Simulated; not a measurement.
# Au5Cs, PBE: a self-consistent calculation at fixed positions

Program: an electronic-structure code (development build), plane waves with its own PAW datasets. The cell is a known structure type with other elements put in, at an estimated volume. It was generated, and needn't be a real material.

## Input

Lengths are in Å, energies in eV and positions fractional. Keys for the starting density, mixing and convergence are left out.

```yaml
crystal:
  lattice:
    - [5.774664, 0.0, 0.0]
    - [-2.887332, 5.001009, 0.0]
    - [0.0, 0.0, 4.459324]
  atoms:
    - { symbol: Au, position: [0.3333, 0.6667, 0.0] }
    - { symbol: Au, position: [0.6666, 0.3333, 0.0] }
    - { symbol: Au, position: [0.5, 0.0, 0.5] }
    - { symbol: Au, position: [0.5, 0.5, 0.5] }
    - { symbol: Au, position: [0.0, 0.5, 0.5] }
    - { symbol: Cs, position: [0.0, 0.0, 0.0] }
kpoints:
  mp_grid: { grid: [4, 4, 4], shift: [0.0, 0.0, 0.0] }
magnetization:
  spin_polarized: false
scf:
  occupations: { method: cold, width: 0.0541 }
  lower_state_search: "off"
hamiltonian:
  pseudopotentials: { kind: paw }
  xc: pbe
basis:
  ecutwfc: 420
```

## Result

- Free energy: -71418.0157 eV per cell, -11903.0026 eV per atom (its zero depends on the PAW datasets)
- Energy extrapolated to zero smearing: -71418.0153 eV per cell
- Valence electrons: 104
- k-points at the start of the run: 21
- Spin: not polarised

Electrons near each atom are the smooth valence density's integral over a sphere (radii in Å: Au 1.40, Cs 1.40). The spheres may overlap, only waves up to 11 Å⁻¹ are summed, and the values aren't ionic charges.

| Atom | Electrons |
|---|---|
| Au 1 | 17.90 |
| Au 2 | 17.90 |
| Au 3 | 17.86 |
| Au 4 | 17.86 |
| Au 5 | 17.86 |
| Cs 6 | 6.75 |

Long-wave Fourier components of the smooth valence density, as its integral over the cell times exp(-iG·r), in electrons:

| h k l | d, Å | Re | Im |
|---|---|---|---|
| 0 1 0 | 5.001 | -25.7 | 0.00 |
| 1 0 0 | 5.001 | -25.8 | 0.00 |
| 1 -1 0 | 5.001 | -25.8 | 0.00 |
| 0 0 1 | 4.459 | -9.69 | 0.00 |
| 0 1 1 | 3.328 | 3.61 | 0.00 |
| 0 1 -1 | 3.328 | 3.61 | 0.00 |
| 1 0 1 | 3.328 | 3.60 | 0.00 |
| 1 0 -1 | 3.328 | 3.60 | 0.00 |
| 1 -1 1 | 3.328 | 3.60 | 0.00 |
| 1 -1 -1 | 3.328 | 3.60 | 0.00 |
| 1 1 0 | 2.887 | 14.0 | 0.01 |
| 1 -2 0 | 2.887 | 14.0 | 0.01 |
| 2 -1 0 | 2.887 | 14.0 | 0.01 |
| 0 2 0 | 2.501 | 21.2 | 0.00 |

This state isn't known to be the ground state.
